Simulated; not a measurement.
# O6BNa2H6, r2SCAN: a self-consistent calculation at fixed positions

Program: an electronic-structure code (development build), plane waves with its own PAW datasets. The cell is a known structure type with other elements put in, then strained and with its atoms displaced. It was generated, and needn't be a real material.

## Input

Lengths are in Å, energies in eV and positions fractional. Keys for the starting density, mixing and convergence are left out.

```yaml
crystal:
  lattice:
    - [3.097992, 1.678129, 4.566243]
    - [-2.896536, 1.562159, 4.481012]
    - [0.000295, -3.399595, 4.581911]
  atoms:
    - { symbol: O, position: [0.612677, 0.855041, 0.275844] }
    - { symbol: O, position: [0.294915, 0.595635, 0.861514] }
    - { symbol: O, position: [0.867489, 0.297096, 0.586176] }
    - { symbol: O, position: [0.429064, 0.12629, 0.69188] }
    - { symbol: O, position: [0.704838, 0.405666, 0.139412] }
    - { symbol: O, position: [0.12136, 0.733267, 0.41853] }
    - { symbol: B, position: [0.486394, 0.481251, 0.522679] }
    - { symbol: Na, position: [0.855899, 0.784199, 0.853829] }
    - { symbol: Na, position: [0.187324, 0.169491, 0.161026] }
    - { symbol: H, position: [0.636101, 0.964759, 0.365799] }
    - { symbol: H, position: [0.371491, 0.627765, 0.920484] }
    - { symbol: H, position: [0.938865, 0.356508, 0.647243] }
    - { symbol: H, position: [0.382282, 0.060773, 0.628981] }
    - { symbol: H, position: [0.611211, 0.367292, 0.07596] }
    - { symbol: H, position: [0.031149, 0.624478, 0.377695] }
kpoints:
  mp_grid: { grid: [4, 4, 4], shift: [0.0, 0.0, 0.0] }
magnetization:
  spin_polarized: false
scf:
  occupations: { method: fermi_dirac, width: 0.1193 }
  lower_state_search: "off"
hamiltonian:
  pseudopotentials: { kind: paw }
  xc: r2scan
basis:
  ecutwfc: 500
```

## Result

- Free energy: -6634.6473 eV per cell, -442.3098 eV per atom (its zero depends on the PAW datasets)
- Energy extrapolated to zero smearing: -6634.5066 eV per cell
- Valence electrons: 63
- k-points at the start of the run: 36
- Spin: not polarised

Electrons near each atom are the smooth valence density's integral over a sphere (radii in Å: O 0.95, B 1.15, Na 1.40, H 0.66). The spheres may overlap, only waves up to 11 Å⁻¹ are summed, and the values aren't ionic charges.

| Atom | Electrons |
|---|---|
| O 1 | 5.66 |
| O 2 | 5.99 |
| O 3 | 5.83 |
| O 4 | 5.97 |
| O 5 | 5.81 |
| O 6 | 5.62 |
| B 7 | 1.93 |
| Na 8 | 8.48 |
| Na 9 | 8.39 |
| H 10 | 0.88 |
| H 11 | 1.71 |
| H 12 | 1.34 |
| H 13 | 1.62 |
| H 14 | 1.23 |
| H 15 | 0.77 |

Long-wave Fourier components of the smooth valence density, as its integral over the cell times exp(-iG·r), in electrons:

| h k l | d, Å | Re | Im |
|---|---|---|---|
| 1 0 0 | 4.909 | 0.78 | 0.38 |
| 0 0 1 | 4.744 | 1.18 | -0.20 |
| 0 1 0 | 4.682 | -0.94 | 1.07 |
| 1 1 1 | 4.541 | -14.0 | 0.56 |
| 1 0 1 | 4.133 | -1.28 | 0.45 |
| 0 1 1 | 4.124 | -4.81 | -0.61 |
| 1 1 0 | 3.993 | -4.26 | 0.74 |
| 1 -1 0 | 2.994 | 0.72 | -4.44 |
| 1 0 -1 | 2.970 | -0.45 | -0.57 |
| 2 1 1 | 2.872 | -8.17 | 2.19 |
| 0 1 -1 | 2.871 | 0.59 | 3.34 |
| 1 1 2 | 2.850 | -8.59 | 2.13 |
| 1 2 1 | 2.777 | -6.50 | -2.63 |
| 1 -1 -1 | 2.564 | 10.5 | 2.14 |

This state isn't known to be the ground state.
